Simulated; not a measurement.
# Zn6Bi4, PBE: a self-consistent calculation at fixed positions

Program: an electronic-structure code (development build), plane waves with its own PAW datasets. The cell is disordered. It was generated, and needn't be a real material.

## Input

Lengths are in Å, energies in eV and positions fractional. Keys for the starting density, mixing and convergence are left out.

```yaml
crystal:
  lattice:
    - [6.629487, 0.697508, -1.1784]
    - [-0.558227, 6.035412, 0.160496]
    - [-0.161278, 0.446062, 7.014187]
  atoms:
    - { symbol: Zn, position: [0.308573, 0.295639, 0.524833] }
    - { symbol: Zn, position: [0.157867, 0.911672, 0.851354] }
    - { symbol: Zn, position: [0.226623, 0.434605, 0.882661] }
    - { symbol: Zn, position: [0.778854, 0.714653, 0.917514] }
    - { symbol: Bi, position: [0.589431, 0.489758, 0.253115] }
    - { symbol: Bi, position: [0.640167, 0.207867, 0.884454] }
    - { symbol: Bi, position: [0.013052, 0.703143, 0.462427] }
    - { symbol: Bi, position: [0.428714, 0.989676, 0.24076] }
    - { symbol: Zn, position: [0.877034, 0.170161, 0.549269] }
    - { symbol: Zn, position: [4.5e-05, 0.329255, 0.184574] }
kpoints:
  mp_grid: { grid: [3, 3, 3], shift: [0.0, 0.5, 0.5] }
magnetization:
  spin_polarized: false
scf:
  occupations: { method: fermi_dirac }
  lower_state_search: "off"
hamiltonian:
  pseudopotentials: { kind: paw }
  xc: pbe
basis:
  ecutwfc: 420
```

## Result

- Free energy: -69497.4307 eV per cell, -6949.7431 eV per atom (its zero depends on the PAW datasets)
- Energy extrapolated to zero smearing: -69497.3517 eV per cell
- Valence electrons: 132
- k-points at the start of the run: 14
- Spin: not polarised

Electrons near each atom are the smooth valence density's integral over a sphere (radii in Å: Zn 1.40, Bi 1.40). The spheres may overlap, only waves up to 11 Å⁻¹ are summed, and the values aren't ionic charges.

| Atom | Electrons |
|---|---|
| Zn 1 | 10.98 |
| Zn 2 | 10.91 |
| Zn 3 | 10.91 |
| Zn 4 | 10.91 |
| Bi 5 | 12.81 |
| Bi 6 | 12.78 |
| Bi 7 | 12.74 |
| Bi 8 | 12.73 |
| Zn 9 | 10.94 |
| Zn 10 | 10.97 |

Long-wave Fourier components of the smooth valence density, as its integral over the cell times exp(-iG·r), in electrons:

| h k l | d, Å | Re | Im |
|---|---|---|---|
| 0 0 1 | 6.872 | 4.89 | -3.62 |
| 1 0 0 | 6.644 | 6.67 | -1.68 |
| 0 1 0 | 6.036 | -6.46 | -17.5 |
| 1 0 -1 | 5.311 | -13.7 | -5.46 |
| 0 1 1 | 4.764 | -1.92 | 12.6 |
| 1 1 0 | 4.526 | -5.29 | 7.28 |
| 1 -1 0 | 4.412 | -0.60 | -11.6 |
| 1 0 1 | 4.377 | -6.24 | 15.9 |
| 0 1 -1 | 4.335 | -0.40 | -2.39 |
| 1 -1 -1 | 4.096 | -2.38 | -7.94 |
| 1 1 -1 | 3.887 | 18.2 | -15.5 |
| 1 1 1 | 3.681 | -25.9 | 2.02 |
| 0 0 2 | 3.436 | 3.80 | 23.0 |
| 1 -1 1 | 3.420 | -3.00 | 5.72 |

This state isn't known to be the ground state.
